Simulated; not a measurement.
# Sb24Co8, a composed functional: a self-consistent calculation at fixed positions

Program: an electronic-structure code (development build), plane waves with its own PAW datasets. The cell is strained, with displaced atoms. It was generated, and needn't be a real material.

## Input

Lengths are in Å, energies in eV and positions fractional. Keys for the starting density, mixing and convergence are left out.

```yaml
crystal:
  lattice:
    - [0.016328, 9.007232, 9.057056]
    - [4.514573, -4.529746, 4.562822]
    - [4.531139, 4.546193, -4.562941]
  atoms:
    - { symbol: Sb, position: [0.2699, 0.082984, 0.903938] }
    - { symbol: Sb, position: [0.763797, 0.594292, 0.401141] }
    - { symbol: Sb, position: [0.096047, 0.263666, 0.745272] }
    - { symbol: Sb, position: [0.567253, 0.732499, 0.258284] }
    - { symbol: Sb, position: [0.233376, 0.418246, 0.59293] }
    - { symbol: Sb, position: [0.764668, 0.906311, 0.081406] }
    - { symbol: Sb, position: [0.411319, 0.249415, 0.752819] }
    - { symbol: Sb, position: [0.910139, 0.757711, 0.268919] }
    - { symbol: Sb, position: [0.094638, 0.380039, 0.243103] }
    - { symbol: Sb, position: [0.581997, 0.912232, 0.727687] }
    - { symbol: Sb, position: [0.419108, 0.750168, 0.903555] }
    - { symbol: Sb, position: [0.927733, 0.247603, 0.396709] }
    - { symbol: Sb, position: [0.430655, 0.100942, 0.246683] }
    - { symbol: Sb, position: [0.924279, 0.620571, 0.766114] }
    - { symbol: Sb, position: [0.067913, 0.748939, 0.595126] }
    - { symbol: Sb, position: [0.568178, 0.265957, 0.107618] }
    - { symbol: Sb, position: [0.149659, 0.990955, 0.353236] }
    - { symbol: Sb, position: [0.674203, 0.461143, 0.807709] }
    - { symbol: Sb, position: [0.168264, 0.636704, 0.97859] }
    - { symbol: Sb, position: [0.677681, 0.164534, 0.52137] }
    - { symbol: Sb, position: [0.343136, 0.5214, 0.178349] }
    - { symbol: Sb, position: [0.810002, 0.02448, 0.688695] }
    - { symbol: Sb, position: [0.33267, 0.818409, 0.493091] }
    - { symbol: Sb, position: [0.838898, 0.336974, 0.007309] }
    - { symbol: Co, position: [0.253477, 0.253295, 0.26217] }
    - { symbol: Co, position: [0.767907, 0.7143, 0.695068] }
    - { symbol: Co, position: [0.986059, 0.979462, 0.498032] }
    - { symbol: Co, position: [0.506701, 0.524092, 0.982629] }
    - { symbol: Co, position: [0.259933, 0.767731, 0.757972] }
    - { symbol: Co, position: [0.740161, 0.243355, 0.24708] }
    - { symbol: Co, position: [0.001369, 0.486837, 0.011718] }
    - { symbol: Co, position: [0.502419, 0.023034, 0.469565] }
kpoints:
  mp_grid: { grid: [2, 3, 3], shift: [0.5, 0.0, 0.0] }
magnetization:
  spin_polarized: false
scf:
  occupations: { method: methfessel_paxton, width: 0.0326 }
  lower_state_search: "off"
hamiltonian:
  pseudopotentials: { kind: paw }
  xc: { exchange: b88, correlation: lda }
basis:
  ecutwfc: 420
```

## Result

- Free energy: -198813.1055 eV per cell, -6212.9095 eV per atom (its zero depends on the PAW datasets)
- Energy extrapolated to zero smearing: -198813.1055 eV per cell
- Valence electrons: 496
- k-points at the start of the run: 9
- Spin: not polarised

Electrons near each atom are the smooth valence density's integral over a sphere (radii in Å: Sb 1.40, Co 1.39). The spheres may overlap, only waves up to 11 Å⁻¹ are summed, and the values aren't ionic charges.

| Atom | Electrons |
|---|---|
| Sb 1 | 13.26 |
| Sb 2 | 13.42 |
| Sb 3 | 13.24 |
| Sb 4 | 13.22 |
| Sb 5 | 13.28 |
| Sb 6 | 13.12 |
| Sb 7 | 13.21 |
| Sb 8 | 13.38 |
| Sb 9 | 13.29 |
| Sb 10 | 13.11 |
| Sb 11 | 13.29 |
| Sb 12 | 13.17 |
| Sb 13 | 13.40 |
| Sb 14 | 13.32 |
| Sb 15 | 13.25 |
| Sb 16 | 13.24 |
| Sb 17 | 13.14 |
| Sb 18 | 13.26 |
| Sb 19 | 13.20 |
| Sb 20 | 13.42 |
| Sb 21 | 13.20 |
| Sb 22 | 13.34 |
| Sb 23 | 13.21 |
| Sb 24 | 13.23 |
| Co 25 | 17.04 |
| Co 26 | 17.29 |
| Co 27 | 17.24 |
| Co 28 | 17.19 |
| Co 29 | 17.20 |
| Co 30 | 16.93 |
| Co 31 | 17.04 |
| Co 32 | 17.21 |

Long-wave Fourier components of the smooth valence density, as the integral over the cell of the density times exp(-iG·r), in electrons:

| h k l | d, Å | Re | Im |
|---|---|---|---|
| 1 0 0 | 12.773 | 0.32 | 1.63 |
| 0 0 1 | 7.410 | -9.77 | 0.22 |
| 0 1 0 | 7.392 | -4.87 | -2.19 |
| 0 1 -1 | 6.435 | -26.2 | -4.04 |
| 1 0 -1 | 6.412 | -29.6 | -9.17 |
| 1 1 0 | 6.412 | -26.2 | 6.84 |
| 1 0 1 | 6.406 | -21.5 | -4.70 |
| 2 0 0 | 6.387 | -19.8 | 10.0 |
| 1 -1 0 | 6.383 | -23.1 | -1.32 |
| 1 1 -1 | 5.760 | 7.20 | -7.71 |
| 1 -1 1 | 5.734 | -1.25 | -1.64 |
| 2 1 0 | 4.845 | -15.3 | 12.5 |
| 2 0 -1 | 4.840 | 4.30 | 21.9 |
| 2 0 1 | 4.835 | 7.66 | -6.75 |

This state isn't known to be the ground state. Spin polarisation was switched off, and a magnetic state may lie much lower.
